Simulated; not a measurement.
# Cu2S4SnFe, RPBE with spin-orbit coupling: a self-consistent calculation at fixed positions

Program: an electronic-structure code (development build), plane waves with its own PAW datasets. The cell matches entry 1521529 of the Crystallography Open Database, at 0.996 times its volume per atom.

## Input

Lengths are in Å, energies in eV and positions fractional. Keys for the starting density, mixing and convergence are left out.

```yaml
crystal:
  lattice:
    - [5.407028, 0.0, 0.0]
    - [0.0, 5.407028, 0.0]
    - [0.0, 0.0, 5.407028]
  atoms:
    - { symbol: Cu, position: [0.0, 0.5, 0.5003], spin: 1, spin_axis: [0.03143, 0.61119, -0.79086] }
    - { symbol: Cu, position: [0.5, 0.0, 0.4997], spin: 1, spin_axis: [0.03143, 0.61119, -0.79086] }
    - { symbol: S, position: [0.2552, 0.2551, 0.2554] }
    - { symbol: S, position: [0.2551, 0.7448, 0.7446] }
    - { symbol: S, position: [0.7448, 0.7449, 0.2554] }
    - { symbol: S, position: [0.7449, 0.2552, 0.7446] }
    - { symbol: Sn, position: [0.0, 0.0, 0.0] }
    - { symbol: Fe, position: [0.5, 0.5, 0.0], spin: 4, spin_axis: [0.03143, 0.61119, -0.79086] }
kpoints:
  mp_grid: { grid: [4, 4, 4], shift: [0.0, 0.0, 0.0] }
magnetization:
  noncollinear: true
  spin_orbit: true
scf:
  occupations: { method: gaussian, width: 0.0242 }
hamiltonian:
  pseudopotentials: { kind: paw_fr }
  xc: rpbe
basis:
  ecutwfc: 420
```

## Result

- Free energy: -27406.5184 eV per cell, -3425.8148 eV per atom (its zero depends on the PAW datasets)
- Energy extrapolated to zero smearing: -27406.5182 eV per cell
- Valence electrons: 92
- k-points at the start of the run: 64
- Spin: spinor wavefunctions
- Total spin moment of the cell: about (-1.4, 3.7, -0.1) μB

Electrons near each atom are the smooth valence density's integral over a sphere (radii in Å: Cu 1.40, S 1.32, Sn 1.40, Fe 1.40). The spheres may overlap, only waves up to 11 Å⁻¹ are summed, and the values aren't ionic charges. The spin moments are the program's own, under a smooth weight round each atom that overlaps its neighbours', so an atom can show some of a neighbour's spin and they needn't add up to the total.

| Atom | Electrons | Spin moment (x, y, z), μB |
|---|---|---|
| Cu 1 | 18.69 | -0.03, 0.10, -0.02 |
| Cu 2 | 18.69 | -0.03, 0.10, -0.02 |
| S 3 | 5.51 | -0.03, 0.09, -0.01 |
| S 4 | 5.51 | -0.03, 0.09, -0.01 |
| S 5 | 5.51 | -0.03, 0.09, -0.01 |
| S 6 | 5.51 | -0.03, 0.09, -0.01 |
| Sn 7 | 12.46 | 0.00, 0.01, -0.01 |
| Fe 8 | 15.51 | -1.07, 2.83, -0.08 |

Long-wave Fourier components of the smooth valence density, as the integral over the cell of the density times exp(-iG·r), in electrons:

| h k l | d, Å | Re | Im |
|---|---|---|---|
| 0 0 1 | 5.407 | -9.74 | 0.00 |
| 0 1 0 | 5.407 | -3.37 | 0.00 |
| 1 0 0 | 5.407 | -3.37 | 0.00 |
| 0 1 1 | 3.823 | -3.13 | -0.06 |
| 0 1 -1 | 3.823 | -3.13 | 0.06 |
| 1 0 1 | 3.823 | -3.13 | 0.06 |
| 1 0 -1 | 3.823 | -3.13 | -0.06 |
| 1 1 0 | 3.823 | -9.60 | 0.00 |
| 1 -1 0 | 3.823 | -9.60 | 0.00 |
| 1 1 1 | 3.122 | 49.6 | 11.3 |
| 1 1 -1 | 3.122 | 49.6 | -11.3 |
| 1 -1 1 | 3.122 | 49.6 | -11.3 |
| 1 -1 -1 | 3.122 | 49.6 | 11.3 |
| 0 0 2 | 2.704 | 37.2 | 0.00 |

This state isn't known to be the ground state.
